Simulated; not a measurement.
# Zn6Sm2Cu3, PBE: a self-consistent calculation at fixed positions

Program: an electronic-structure code (development build), plane waves with its own PAW datasets. The cell is a known structure type with other elements put in, then strained and with its atoms displaced. It was generated, and needn't be a real material.

## Input

Lengths are in Å, energies in eV and positions fractional. Keys for the starting density, mixing and convergence are left out.

```yaml
crystal:
  lattice:
    - [7.369263, -0.005045, 0.029633]
    - [-3.689, 6.407226, -0.026403]
    - [0.015774, -0.007121, 3.900793]
  atoms:
    - { symbol: Zn, position: [0.179652, 0.987602, 0.993912] }
    - { symbol: Zn, position: [0.79799, 0.789937, 0.009424] }
    - { symbol: Zn, position: [0.99386, 0.191819, 0.990806] }
    - { symbol: Sm, position: [0.333958, 0.655265, 0.99208] }
    - { symbol: Sm, position: [0.656837, 0.337214, 0.993468] }
    - { symbol: Cu, position: [0.396584, 0.001675, 0.52758] }
    - { symbol: Cu, position: [0.607493, 0.604466, 0.498953] }
    - { symbol: Cu, position: [0.997821, 0.397117, 0.518672] }
    - { symbol: Zn, position: [0.720898, 0.998977, 0.515191] }
    - { symbol: Zn, position: [0.275805, 0.283957, 0.512349] }
    - { symbol: Zn, position: [0.992693, 0.717024, 0.52542] }
kpoints:
  mp_grid: { grid: [3, 3, 5], shift: [0.0, 0.0, 0.5] }
magnetization:
  spin_polarized: false
scf:
  occupations: { method: fermi_dirac }
  lower_state_search: "off"
hamiltonian:
  pseudopotentials: { kind: paw }
  xc: pbe
basis:
  ecutwfc: 420
```

## Result

- Free energy: -56271.6421 eV per cell, -5115.6038 eV per atom (its zero depends on the PAW datasets)
- Energy extrapolated to zero smearing: -56270.8111 eV per cell
- Valence electrons: 161
- k-points at the start of the run: 23
- Spin: not polarised

Electrons near each atom are the smooth valence density's integral over a sphere (radii in Å: Zn 1.40, Sm 1.40, Cu 1.40). The spheres may overlap, only waves up to 11 Å⁻¹ are summed, and the values aren't ionic charges.

| Atom | Electrons |
|---|---|
| Zn 1 | 11.57 |
| Zn 2 | 11.68 |
| Zn 3 | 11.60 |
| Sm 4 | 13.72 |
| Sm 5 | 13.72 |
| Cu 6 | 18.68 |
| Cu 7 | 18.83 |
| Cu 8 | 18.75 |
| Zn 9 | 11.36 |
| Zn 10 | 11.38 |
| Zn 11 | 11.44 |

Long-wave Fourier components of the smooth valence density, as its integral over the cell times exp(-iG·r), in electrons:

| h k l | d, Å | Re | Im |
|---|---|---|---|
| 0 1 0 | 6.405 | -1.33 | 0.92 |
| 1 -1 0 | 6.391 | 3.33 | -0.68 |
| 1 0 0 | 6.384 | 1.41 | 1.64 |
| 0 0 1 | 3.901 | -26.2 | 9.10 |
| 1 -2 0 | 3.697 | -15.6 | -25.4 |
| 1 1 0 | 3.692 | -13.3 | -23.6 |
| 2 -1 0 | 3.684 | -11.9 | 24.4 |
| 1 -1 1 | 3.343 | 10.5 | -4.29 |
| 0 1 -1 | 3.337 | 6.59 | -0.86 |
| 1 0 1 | 3.336 | 10.6 | 0.47 |
| 0 1 1 | 3.326 | 9.31 | 2.38 |
| 1 0 -1 | 3.321 | 5.99 | -1.47 |
| 1 -1 -1 | 3.317 | 8.88 | 3.58 |
| 0 2 0 | 3.202 | 2.67 | -0.83 |

This state isn't known to be the ground state.
